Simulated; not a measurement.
# WCl4Tl2, a composed functional: a self-consistent calculation at fixed positions

Program: an electronic-structure code (development build), plane waves with its own PAW datasets. The cell is a known structure type with other elements put in, at an estimated volume. It was generated, and needn't be a real material.

## Input

Lengths are in Å, energies in eV and positions fractional. Keys for the starting density, mixing and convergence are left out.

```yaml
crystal:
  lattice:
    - [7.206659, 0.0, 0.0]
    - [0.0, 7.206659, 0.0]
    - [0.0, 0.0, 4.308099]
  atoms:
    - { symbol: W, position: [0.0, 0.0, 0.0] }
    - { symbol: Cl, position: [0.2278, 0.2278, 0.0] }
    - { symbol: Cl, position: [0.7722, 0.2278, 0.0] }
    - { symbol: Cl, position: [0.7722, 0.7722, 0.0] }
    - { symbol: Cl, position: [0.2278, 0.7722, 0.0] }
    - { symbol: Tl, position: [0.0, 0.5, 0.5] }
    - { symbol: Tl, position: [0.5, 0.0, 0.5] }
kpoints:
  mp_grid: { grid: [3, 3, 4], shift: [0.5, 0.5, 0.5] }
magnetization:
  spin_polarized: false
scf:
  occupations: { method: fermi_dirac, width: 0.0173 }
  lower_state_search: "off"
hamiltonian:
  pseudopotentials: { kind: paw }
  xc: { exchange: { b88: 0.75, pbe: 0.25 }, correlation: pbesol }
basis:
  ecutwfc: 420
```

## Result

- Free energy: -37756.0836 eV per cell, -5393.7262 eV per atom (its zero depends on the PAW datasets)
- Energy extrapolated to zero smearing: -37756.0763 eV per cell
- Valence electrons: 68
- k-points at the start of the run: 6
- Spin: not polarised

Electrons near each atom are the smooth valence density's integral over a sphere (radii in Å: W 1.40, Cl 1.28, Tl 1.40). The spheres may overlap, only waves up to 11 Å⁻¹ are summed, and the values aren't ionic charges.

| Atom | Electrons |
|---|---|
| W 1 | 12.43 |
| Cl 2 | 6.27 |
| Cl 3 | 6.27 |
| Cl 4 | 6.27 |
| Cl 5 | 6.27 |
| Tl 6 | 11.12 |
| Tl 7 | 11.12 |

Long-wave Fourier components of the smooth valence density, as its integral over the cell times exp(-iG·r), in electrons:

| h k l | d, Å | Re | Im |
|---|---|---|---|
| 0 1 0 | 7.207 | 15.8 | 0.00 |
| 1 0 0 | 7.207 | 15.8 | 0.00 |
| 1 1 0 | 5.096 | -8.79 | 0.00 |
| 1 -1 0 | 5.096 | -8.79 | 0.00 |
| 0 0 1 | 4.308 | 11.4 | 0.00 |
| 0 1 1 | 3.698 | 11.2 | 0.00 |
| 0 1 -1 | 3.698 | 11.2 | 0.00 |
| 1 0 1 | 3.698 | 11.2 | 0.00 |
| 1 0 -1 | 3.698 | 11.2 | 0.00 |
| 0 2 0 | 3.603 | 8.40 | 0.00 |
| 2 0 0 | 3.603 | 8.40 | 0.00 |
| 1 1 1 | 3.290 | 23.3 | 0.00 |
| 1 1 -1 | 3.290 | 23.3 | 0.00 |
| 1 -1 1 | 3.290 | 23.3 | 0.00 |

This state isn't known to be the ground state.
